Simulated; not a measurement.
# F6RbAgCs2, PBE: a self-consistent calculation at fixed positions

Program: an electronic-structure code (development build), plane waves with its own PAW datasets. The cell is a known structure type with other elements put in, then strained and with its atoms displaced. It was generated, and needn't be a real material.

## Input

Lengths are in Å, energies in eV and positions fractional. Keys for the starting density, mixing and convergence are left out.

```yaml
crystal:
  lattice:
    - [-0.029129, 4.787784, 4.760976]
    - [4.717164, -0.005594, 4.737441]
    - [4.724706, 4.77179, -0.013135]
  atoms:
    - { symbol: F, position: [0.759829, 0.244171, 0.256211] }
    - { symbol: F, position: [0.251911, 0.836744, 0.197265] }
    - { symbol: F, position: [0.20282, 0.77995, 0.791251] }
    - { symbol: F, position: [0.776594, 0.228172, 0.753149] }
    - { symbol: F, position: [0.244331, 0.215594, 0.767048] }
    - { symbol: F, position: [0.769835, 0.751204, 0.250596] }
    - { symbol: Rb, position: [0.493088, 0.521818, 0.510158] }
    - { symbol: Ag, position: [0.974605, 0.994853, 0.015496] }
    - { symbol: Cs, position: [0.254051, 0.224596, 0.269544] }
    - { symbol: Cs, position: [0.760615, 0.746223, 0.788103] }
kpoints:
  mp_grid: { grid: [3, 4, 4], shift: [0.0, 0.0, 0.0] }
magnetization:
  spin_polarized: false
scf:
  occupations: { method: tetrahedron }
  lower_state_search: "off"
hamiltonian:
  pseudopotentials: { kind: paw }
  xc: pbe
basis:
  ecutwfc: 420
```

## Result

- Free energy: -27053.0555 eV per cell, -2705.3056 eV per atom (its zero depends on the PAW datasets)
- Valence electrons: 88
- k-points at the start of the run: 26
- Spin: not polarised

Electrons near each atom are the smooth valence density's integral over a sphere (radii in Å: F 0.96, Rb 1.40, Ag 1.40, Cs 1.40). The spheres may overlap, only waves up to 11 Å⁻¹ are summed, and the values aren't ionic charges.

| Atom | Electrons |
|---|---|
| F 1 | 6.60 |
| F 2 | 6.62 |
| F 3 | 6.63 |
| F 4 | 6.63 |
| F 5 | 6.59 |
| F 6 | 6.64 |
| Rb 7 | 7.55 |
| Ag 8 | 17.79 |
| Cs 9 | 6.69 |
| Cs 10 | 6.68 |

Long-wave Fourier components of the smooth valence density, as its integral over the cell times exp(-iG·r), in electrons:

| h k l | d, Å | Re | Im |
|---|---|---|---|
| 1 0 0 | 5.520 | 14.0 | 2.40 |
| 0 0 1 | 5.496 | 14.5 | -1.18 |
| 0 1 0 | 5.484 | 17.7 | 0.61 |
| 1 1 1 | 5.475 | 8.94 | 2.88 |
| 1 0 1 | 4.782 | 24.4 | 0.82 |
| 1 1 0 | 4.756 | 22.8 | -1.98 |
| 0 1 1 | 4.735 | 24.2 | 1.54 |
| 2 1 1 | 3.376 | 13.7 | 4.72 |
| 1 -1 0 | 3.373 | 15.3 | -3.52 |
| 0 1 -1 | 3.369 | 15.9 | 5.97 |
| 1 0 -1 | 3.369 | 14.0 | -0.96 |
| 1 1 2 | 3.357 | 13.7 | -1.22 |
| 1 2 1 | 3.343 | 12.4 | -2.70 |
| 2 0 1 | 2.887 | 7.57 | 2.88 |

This state isn't known to be the ground state.
